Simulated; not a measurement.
# Br6Pd2, r2SCAN: a self-consistent calculation at fixed positions

Program: an electronic-structure code (development build), plane waves with its own PAW datasets. The cell is a known structure type with other elements put in, at an estimated volume. It was generated, and needn't be a real material.

## Input

Lengths are in Å, energies in eV and positions fractional. Keys for the starting density, mixing and convergence are left out.

```yaml
crystal:
  lattice:
    - [6.06183841, 0.0, 0.0]
    - [0.0, 6.06183841, 0.0]
    - [0.0, 0.0, 6.06183841]
  atoms:
    - { symbol: Br, position: [0.25, 0.0, 0.5] }
    - { symbol: Br, position: [0.5, 0.75, 0.0] }
    - { symbol: Br, position: [0.75, 0.0, 0.5] }
    - { symbol: Br, position: [0.5, 0.25, 0.0] }
    - { symbol: Br, position: [0.0, 0.5, 0.75] }
    - { symbol: Br, position: [0.0, 0.5, 0.25] }
    - { symbol: Pd, position: [0.0, 0.0, 0.0] }
    - { symbol: Pd, position: [0.5, 0.5, 0.5] }
kpoints:
  mp_grid: { grid: [3, 3, 3], shift: [0.5, 0.5, 0.5] }
magnetization:
  spin_polarized: false
scf:
  occupations: { method: gaussian, width: 0.0192 }
  lower_state_search: "off"
hamiltonian:
  pseudopotentials: { kind: paw }
  xc: r2scan
basis:
  ecutwfc: 500
```

## Result

- Free energy: -30724.1740 eV per cell, -3840.5217 eV per atom (its zero depends on the PAW datasets)
- Energy extrapolated to zero smearing: -30724.1700 eV per cell
- Valence electrons: 78
- k-points at the start of the run: 4
- Spin: not polarised

Electrons near each atom are the smooth valence density's integral over a sphere (radii in Å: Br 1.40, Pd 1.40). The spheres may overlap, only waves up to 11 Å⁻¹ are summed, and the values aren't ionic charges.

| Atom | Electrons |
|---|---|
| Br 1 | 5.84 |
| Br 2 | 5.84 |
| Br 3 | 5.84 |
| Br 4 | 5.84 |
| Br 5 | 5.84 |
| Br 6 | 5.84 |
| Pd 7 | 16.70 |
| Pd 8 | 16.70 |

Long-wave Fourier components of the smooth valence density, as its integral over the cell times exp(-iG·r), in electrons:

| h k l | d, Å | Re | Im |
|---|---|---|---|
| 0 1 1 | 4.286 | 19.6 | 0.00 |
| 0 1 -1 | 4.286 | 19.6 | 0.00 |
| 1 0 1 | 4.286 | 19.6 | 0.00 |
| 1 0 -1 | 4.286 | 19.6 | 0.00 |
| 1 1 0 | 4.286 | 19.6 | 0.00 |
| 1 -1 0 | 4.286 | 19.6 | 0.00 |
| 0 0 2 | 3.031 | 28.6 | 0.00 |
| 0 2 0 | 3.031 | 28.6 | 0.00 |
| 2 0 0 | 3.031 | 28.6 | 0.00 |
| 0 1 2 | 2.711 | 9.08 | 0.00 |
| 0 1 -2 | 2.711 | 9.08 | 0.00 |
| 0 2 1 | 2.711 | -9.08 | 0.00 |
| 0 2 -1 | 2.711 | -9.08 | 0.00 |
| 1 0 2 | 2.711 | -9.08 | 0.00 |

This state isn't known to be the ground state.
